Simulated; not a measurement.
# Ba2Au2Sb2, PBE: a self-consistent calculation at fixed positions

Program: an electronic-structure code (development build), plane waves with its own PAW datasets. The cell is a slab in vacuum. It was generated, and needn't be a real material.

## Input

Lengths are in Å, energies in eV and positions fractional. Keys for the starting density, mixing and convergence are left out.

```yaml
crystal:
  lattice:
    - [4.749712, 0.0, 0.0]
    - [0.080734, 9.335947, 0.0]
    - [0.0, 0.0, 11.209509]
  atoms:
    - { symbol: Ba, position: [0.444857, 0.0115, 0.320339] }
    - { symbol: Ba, position: [0.434382, 0.522618, 0.297359] }
    - { symbol: Au, position: [0.918386, 0.251341, 0.187359] }
    - { symbol: Au, position: [0.392231, 0.750268, 0.065245] }
    - { symbol: Sb, position: [0.915321, 0.745329, 0.184822] }
    - { symbol: Sb, position: [0.458223, 0.244953, 0.062565] }
kpoints:
  mp_grid: { grid: [4, 2, 1], shift: [0.5, 0.0, 0.0] }
magnetization:
  spin_polarized: false
scf:
  occupations: { method: fermi_dirac }
  lower_state_search: "off"
hamiltonian:
  pseudopotentials: { kind: paw }
  xc: pbe
basis:
  ecutwfc: 420
```

## Result

- Free energy: -51167.4662 eV per cell, -8527.9110 eV per atom (its zero depends on the PAW datasets)
- Energy extrapolated to zero smearing: -51167.4005 eV per cell
- Valence electrons: 88
- k-points at the start of the run: 4
- Spin: not polarised

Electrons near each atom are the smooth valence density's integral over a sphere (radii in Å: Ba 1.40, Au 1.40, Sb 1.40). The spheres may overlap, only waves up to 11 Å⁻¹ are summed, and the values aren't ionic charges.

| Atom | Electrons |
|---|---|
| Ba 1 | 7.31 |
| Ba 2 | 7.35 |
| Au 3 | 17.80 |
| Au 4 | 17.76 |
| Sb 5 | 13.14 |
| Sb 6 | 13.03 |

Long-wave Fourier components of the smooth valence density, as its integral over the cell times exp(-iG·r), in electrons:

| h k l | d, Å | Re | Im |
|---|---|---|---|
| 0 0 1 | 11.210 | 36.8 | -59.8 |
| 0 1 0 | 9.336 | -0.06 | 0.60 |
| 0 1 1 | 7.174 | -2.20 | 2.75 |
| 0 1 -1 | 7.174 | 0.51 | 1.38 |
| 0 0 2 | 5.605 | -10.8 | -32.6 |
| 0 1 2 | 4.805 | 2.26 | 6.09 |
| 0 1 -2 | 4.805 | 1.29 | 3.33 |
| 1 0 0 | 4.750 | -10.8 | -3.53 |
| 0 2 0 | 4.668 | -42.6 | -3.66 |
| 1 0 1 | 4.373 | -4.88 | -7.29 |
| 1 0 -1 | 4.373 | -11.6 | -2.24 |
| 0 2 1 | 4.309 | -40.7 | 24.3 |
| 0 2 -1 | 4.309 | -34.9 | -24.4 |
| 1 1 0 | 4.248 | 7.10 | -4.11 |

This state isn't known to be the ground state.
